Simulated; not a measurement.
# Cu2FeC6N6, PBE: a self-consistent calculation at fixed positions

Program: an electronic-structure code (development build), plane waves with its own PAW datasets. The cell matches entry 1010358 of the Crystallography Open Database, at 0.997 times its volume per atom.

## Input

Lengths are in Å, energies in eV and positions fractional. Keys for the starting density, mixing and convergence are left out.

```yaml
crystal:
  lattice:
    - [0.0, 4.984814, 4.984814]
    - [4.984814, 0.0, 4.984814]
    - [4.984814, 4.984814, 0.0]
  atoms:
    - { symbol: Cu, position: [0.5, 0.5, 0.5] }
    - { symbol: Cu, position: [0.25, 0.25, 0.25] }
    - { symbol: Fe, position: [0.0, 0.0, 0.0] }
    - { symbol: C, position: [0.81, 0.19, 0.19] }
    - { symbol: C, position: [0.81, 0.19, 0.81] }
    - { symbol: C, position: [0.19, 0.81, 0.81] }
    - { symbol: C, position: [0.19, 0.81, 0.19] }
    - { symbol: C, position: [0.81, 0.81, 0.19] }
    - { symbol: C, position: [0.19, 0.19, 0.81] }
    - { symbol: "N", position: [0.69, 0.31, 0.31] }
    - { symbol: "N", position: [0.69, 0.31, 0.69] }
    - { symbol: "N", position: [0.31, 0.69, 0.69] }
    - { symbol: "N", position: [0.31, 0.69, 0.31] }
    - { symbol: "N", position: [0.69, 0.69, 0.31] }
    - { symbol: "N", position: [0.31, 0.31, 0.69] }
kpoints:
  mp_grid: { grid: [3, 3, 3], shift: [0.0, 0.0, 0.0] }
magnetization:
  spin_polarized: false
scf:
  occupations: { method: fermi_dirac }
  lower_state_search: "off"
hamiltonian:
  pseudopotentials: { kind: paw }
  xc: pbe
basis:
  ecutwfc: 420
```

## Result

- Free energy: -21529.1778 eV per cell, -1435.2785 eV per atom (its zero depends on the PAW datasets)
- Energy extrapolated to zero smearing: -21528.9955 eV per cell
- Valence electrons: 108
- k-points at the start of the run: 4
- Spin: not polarised

Electrons near each atom are the smooth valence density's integral over a sphere (radii in Å: Cu 1.40, Fe 1.40, C 1.06, N 1.02). The spheres may overlap, only waves up to 11 Å⁻¹ are summed, and the values aren't ionic charges.

| Atom | Electrons |
|---|---|
| Cu 1 | 20.11 |
| Cu 2 | 17.67 |
| Fe 3 | 17.50 |
| C 4 | 4.50 |
| C 5 | 4.50 |
| C 6 | 4.50 |
| C 7 | 4.50 |
| C 8 | 4.50 |
| C 9 | 4.50 |
| N 10 | 5.30 |
| N 11 | 5.30 |
| N 12 | 5.30 |
| N 13 | 5.30 |
| N 14 | 5.30 |
| N 15 | 5.30 |

Long-wave Fourier components of the smooth valence density, as its integral over the cell times exp(-iG·r), in electrons:

| h k l | d, Å | Re | Im |
|---|---|---|---|
| 1 1 1 | 5.756 | -5.33 | 17.1 |
| 0 0 1 | 5.756 | -5.33 | -17.1 |
| 0 1 0 | 5.756 | -5.33 | -17.1 |
| 1 0 0 | 5.756 | -5.33 | -17.1 |
| 0 1 1 | 4.985 | 33.2 | 0.00 |
| 1 0 1 | 4.985 | 33.2 | 0.00 |
| 1 1 0 | 4.985 | 33.2 | 0.00 |
| 1 2 1 | 3.525 | 37.3 | 0.00 |
| 2 1 1 | 3.525 | 37.3 | 0.00 |
| 0 1 -1 | 3.525 | 37.3 | 0.00 |
| 1 0 -1 | 3.525 | 37.3 | 0.00 |
| 1 1 2 | 3.525 | 37.3 | 0.00 |
| 1 -1 0 | 3.525 | 37.3 | 0.00 |
| 0 1 2 | 3.006 | -2.46 | 14.6 |

This state isn't known to be the ground state.
